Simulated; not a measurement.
# HScO2, PBE: a self-consistent calculation at fixed positions

Program: an electronic-structure code (development build), plane waves with its own PAW datasets. The cell is a known structure type with other elements put in, at an estimated volume. It was generated, and needn't be a real material.

## Input

Lengths are in Å, energies in eV and positions fractional. Keys for the starting density, mixing and convergence are left out.

```yaml
crystal:
  lattice:
    - [2.874747, 0.0, 0.0]
    - [-1.437373, 2.489607, 0.0]
    - [0.0, -1.659735, 4.924416]
  atoms:
    - { symbol: H, position: [0.5, 0.0, 0.5] }
    - { symbol: Sc, position: [0.0, 0.0, 0.0] }
    - { symbol: O, position: [0.262, 0.524, 0.786] }
    - { symbol: O, position: [0.738, 0.476, 0.214] }
kpoints:
  mp_grid: { grid: [7, 7, 4], shift: [0.0, 0.5, 0.5] }
magnetization:
  spin_polarized: false
scf:
  occupations: { method: fermi_dirac }
  lower_state_search: "off"
hamiltonian:
  pseudopotentials: { kind: paw }
  xc: pbe
basis:
  ecutwfc: 420
```

## Result

- Free energy: -3286.7266 eV per cell, -821.6817 eV per atom (its zero depends on the PAW datasets)
- Energy extrapolated to zero smearing: -3286.7266 eV per cell
- Valence electrons: 24
- k-points at the start of the run: 56
- Spin: not polarised

Electrons near each atom are the smooth valence density's integral over a sphere (radii in Å: H 0.66, Sc 1.40, O 0.95). The spheres may overlap, only waves up to 11 Å⁻¹ are summed, and the values aren't ionic charges.

| Atom | Electrons |
|---|---|
| H 1 | 0.28 |
| Sc 2 | 11.17 |
| O 3 | 5.77 |
| O 4 | 5.77 |

Long-wave Fourier components of the smooth valence density, as its integral over the cell times exp(-iG·r), in electrons:

| h k l | d, Å | Re | Im |
|---|---|---|---|
| 0 0 1 | 4.924 | 10.3 | 0.00 |
| 0 0 2 | 2.462 | -1.30 | 0.00 |
| 1 0 0 | 2.455 | 4.39 | 0.00 |
| 1 -1 0 | 2.455 | 4.39 | 0.00 |
| 0 1 -1 | 2.455 | 4.39 | 0.00 |
| 0 1 0 | 2.359 | -2.01 | 0.00 |
| 1 0 -1 | 2.359 | -2.01 | 0.00 |
| 1 -1 1 | 2.359 | -2.01 | 0.00 |
| 1 0 1 | 2.064 | 10.6 | 0.00 |
| 1 -1 -1 | 2.064 | 10.6 | 0.00 |
| 0 1 -2 | 2.064 | 10.6 | 0.00 |
| 0 1 1 | 1.904 | 1.49 | 0.00 |
| 1 0 -2 | 1.904 | 1.49 | 0.00 |
| 1 -1 2 | 1.904 | 1.49 | 0.00 |

This state isn't known to be the ground state.
